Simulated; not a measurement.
# Ag3PtCd4, PBE: a self-consistent calculation at fixed positions

Program: an electronic-structure code (development build), plane waves with its own PAW datasets. The cell is a crystal's, with a point defect. It was generated, and needn't be a real material.

## Input

Lengths are in Å, energies in eV and positions fractional. Keys for the starting density, mixing and convergence are left out.

```yaml
crystal:
  lattice:
    - [6.438799, -0.000277, -0.053417]
    - [-0.000277, 6.620788, 0.00849]
    - [-0.026708, 0.004245, 3.321269]
  atoms:
    - { symbol: Ag, position: [0.00872, 0.041158, 0.951363] }
    - { symbol: Pt, position: [0.01812, 0.499244, 0.951546] }
    - { symbol: Ag, position: [0.488172, 0.031994, 0.04576] }
    - { symbol: Ag, position: [0.54193, 0.513776, 0.028156] }
    - { symbol: Cd, position: [0.262688, 0.239725, 0.392821] }
    - { symbol: Cd, position: [0.224912, 0.810512, 0.400125] }
    - { symbol: Cd, position: [0.739537, 0.282978, 0.509377] }
    - { symbol: Cd, position: [0.73683, 0.701469, 0.650832] }
kpoints:
  mp_grid: { grid: [3, 3, 5], shift: [0.0, 0.0, 0.0] }
magnetization:
  spin_polarized: false
scf:
  occupations: { method: tetrahedron }
  lower_state_search: "off"
hamiltonian:
  pseudopotentials: { kind: paw }
  xc: pbe
basis:
  ecutwfc: 420
```

## Result

- Free energy: -68308.6669 eV per cell, -8538.5834 eV per atom (its zero depends on the PAW datasets)
- Valence electrons: 155
- k-points at the start of the run: 23
- Spin: not polarised

Electrons near each atom are the smooth valence density's integral over a sphere (radii in Å: Ag 1.40, Pt 1.40, Cd 1.40). The spheres may overlap, only waves up to 11 Å⁻¹ are summed, and the values aren't ionic charges.

| Atom | Electrons |
|---|---|
| Ag 1 | 18.24 |
| Pt 2 | 17.01 |
| Ag 3 | 18.33 |
| Ag 4 | 18.53 |
| Cd 5 | 19.12 |
| Cd 6 | 18.92 |
| Cd 7 | 19.01 |
| Cd 8 | 19.28 |

Long-wave Fourier components of the smooth valence density, as its integral over the cell times exp(-iG·r), in electrons:

| h k l | d, Å | Re | Im |
|---|---|---|---|
| 0 1 0 | 6.621 | -0.99 | -8.17 |
| 1 0 0 | 6.438 | -1.93 | 0.60 |
| 1 -1 0 | 4.616 | 3.80 | -21.2 |
| 1 1 0 | 4.616 | 0.46 | -18.8 |
| 0 0 1 | 3.321 | 5.03 | -3.47 |
| 0 2 0 | 3.310 | -0.06 | -8.60 |
| 2 0 0 | 3.219 | -6.08 | -15.1 |
| 0 1 1 | 2.971 | -9.04 | -6.24 |
| 1 0 -1 | 2.971 | 25.7 | -10.6 |
| 0 1 -1 | 2.965 | 11.3 | 9.38 |
| 1 -2 0 | 2.944 | -10.0 | -2.58 |
| 1 2 0 | 2.944 | 8.89 | 2.93 |
| 1 0 1 | 2.932 | -27.6 | 11.5 |
| 2 -1 0 | 2.895 | -2.82 | 11.6 |

This state isn't known to be the ground state.
